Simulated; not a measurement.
# Ru2As4, PBE: a self-consistent calculation at fixed positions

Program: an electronic-structure code (development build), plane waves with its own PAW datasets. The cell is strained, with displaced atoms. It was generated, and needn't be a real material.

## Input

Lengths are in Å, energies in eV and positions fractional. Keys for the starting density, mixing and convergence are left out.

```yaml
crystal:
  lattice:
    - [5.414185, -0.1403, -0.119648]
    - [-0.159828, 6.118444, -0.050707]
    - [-0.065435, -0.024343, 3.055724]
  atoms:
    - { symbol: Ru, position: [0.970103, 0.009133, 0.995467] }
    - { symbol: Ru, position: [0.482173, 0.502492, 0.520856] }
    - { symbol: As, position: [0.163744, 0.351243, 0.987804] }
    - { symbol: As, position: [0.848409, 0.620127, 0.064504] }
    - { symbol: As, position: [0.687066, 0.141337, 0.524456] }
    - { symbol: As, position: [0.328212, 0.854418, 0.497467] }
kpoints:
  mp_grid: { grid: [4, 3, 6], shift: [0.0, 0.0, 0.5] }
magnetization:
  spin_polarized: false
scf:
  occupations: { method: fermi_dirac }
  lower_state_search: "off"
hamiltonian:
  pseudopotentials: { kind: paw }
  xc: pbe
basis:
  ecutwfc: 420
```

## Result

- Free energy: -31183.2074 eV per cell, -5197.2012 eV per atom (its zero depends on the PAW datasets)
- Energy extrapolated to zero smearing: -31183.1978 eV per cell
- Valence electrons: 92
- k-points at the start of the run: 36
- Spin: not polarised

Electrons near each atom are the smooth valence density's integral over a sphere (radii in Å: Ru 1.40, As 1.40). The spheres may overlap, only waves up to 11 Å⁻¹ are summed, and the values aren't ionic charges.

| Atom | Electrons |
|---|---|
| Ru 1 | 15.60 |
| Ru 2 | 15.42 |
| As 3 | 14.45 |
| As 4 | 14.21 |
| As 5 | 14.44 |
| As 6 | 14.14 |

Long-wave Fourier components of the smooth valence density, as its integral over the cell times exp(-iG·r), in electrons:

| h k l | d, Å | Re | Im |
|---|---|---|---|
| 0 1 0 | 6.112 | -1.10 | -1.96 |
| 1 0 0 | 5.405 | 2.91 | 1.03 |
| 1 -1 0 | 4.159 | 6.90 | 5.18 |
| 1 1 0 | 3.947 | 10.7 | 1.16 |
| 0 2 0 | 3.056 | 12.5 | -2.06 |
| 0 0 1 | 3.053 | -0.63 | -0.26 |
| 0 1 -1 | 2.751 | -10.2 | -4.74 |
| 1 -2 0 | 2.722 | -31.1 | 6.11 |
| 0 1 1 | 2.712 | -1.58 | -0.31 |
| 1 0 -1 | 2.710 | 32.9 | 4.52 |
| 2 0 0 | 2.702 | -2.61 | 6.84 |
| 1 0 1 | 2.610 | 36.0 | -1.72 |
| 1 2 0 | 2.602 | 31.3 | 1.46 |
| 2 -1 0 | 2.521 | 19.8 | -1.71 |

This state isn't known to be the ground state.
